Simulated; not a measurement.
# Cl8Sn4, r2SCAN: a self-consistent calculation at fixed positions

Program: an electronic-structure code (development build), plane waves with its own PAW datasets. The cell is disordered. It was generated, and needn't be a real material.

## Input

Lengths are in Å, energies in eV and positions fractional. Keys for the starting density, mixing and convergence are left out.

```yaml
crystal:
  lattice:
    - [7.179652, -0.550372, -0.459754]
    - [1.084682, 6.260954, -1.102102]
    - [-0.437808, 4.494209, 6.567927]
  atoms:
    - { symbol: Cl, position: [0.7171, 0.587083, 0.032976] }
    - { symbol: Cl, position: [0.840558, 0.980387, 0.406234] }
    - { symbol: Cl, position: [0.366083, 0.195965, 0.013432] }
    - { symbol: Cl, position: [0.186317, 0.534338, 0.650406] }
    - { symbol: Cl, position: [0.287003, 0.116848, 0.628293] }
    - { symbol: Cl, position: [0.813658, 0.574669, 0.714444] }
    - { symbol: Cl, position: [0.901213, 0.348771, 0.493498] }
    - { symbol: Cl, position: [0.060597, 0.829354, 0.807779] }
    - { symbol: Sn, position: [0.446182, 0.836494, 0.427384] }
    - { symbol: Sn, position: [0.054991, 0.742161, 0.209625] }
    - { symbol: Sn, position: [0.475729, 0.387589, 0.312872] }
    - { symbol: Sn, position: [0.692334, 0.109375, 0.819996] }
kpoints:
  mp_grid: { grid: [3, 3, 3], shift: [0.0, 0.5, 0.0] }
magnetization:
  spin_polarized: false
scf:
  occupations: { method: fermi_dirac, width: 0.0219 }
  lower_state_search: "off"
hamiltonian:
  pseudopotentials: { kind: paw }
  xc: r2scan
basis:
  ecutwfc: 500
```

## Result

- Free energy: -32825.5379 eV per cell, -2735.4615 eV per atom (its zero depends on the PAW datasets)
- Energy extrapolated to zero smearing: -32825.5330 eV per cell
- Valence electrons: 112
- k-points at the start of the run: 14
- Spin: not polarised

Electrons near each atom are the smooth valence density's integral over a sphere (radii in Å: Cl 1.28, Sn 1.40). The spheres may overlap, only waves up to 11 Å⁻¹ are summed, and the values aren't ionic charges.

| Atom | Electrons |
|---|---|
| Cl 1 | 6.13 |
| Cl 2 | 6.13 |
| Cl 3 | 6.12 |
| Cl 4 | 6.13 |
| Cl 5 | 6.10 |
| Cl 6 | 6.12 |
| Cl 7 | 6.12 |
| Cl 8 | 6.13 |
| Sn 9 | 11.86 |
| Sn 10 | 11.83 |
| Sn 11 | 11.87 |
| Sn 12 | 11.79 |

Long-wave Fourier components of the smooth valence density, as the integral over the cell of the density times exp(-iG·r), in electrons:

| h k l | d, Å | Re | Im |
|---|---|---|---|
| 0 0 1 | 7.151 | -13.6 | -1.57 |
| 1 0 0 | 7.016 | -4.31 | 3.27 |
| 0 1 1 | 5.884 | 9.79 | 6.49 |
| 0 1 0 | 5.821 | 1.05 | 5.30 |
| 1 0 -1 | 5.634 | 11.4 | -1.37 |
| 1 1 0 | 4.940 | 1.62 | 16.9 |
| 1 0 1 | 4.553 | -3.63 | 13.2 |
| 1 1 1 | 4.530 | 2.16 | 2.48 |
| 1 -1 -1 | 4.487 | 12.5 | -6.18 |
| 1 -1 0 | 4.128 | -7.12 | -15.7 |
| 0 1 2 | 3.853 | 7.42 | 8.40 |
| 0 1 -1 | 3.800 | -8.47 | -8.05 |
| 1 1 -1 | 3.718 | -3.89 | 19.5 |
| 0 0 2 | 3.576 | -9.05 | 11.0 |

This state isn't known to be the ground state.
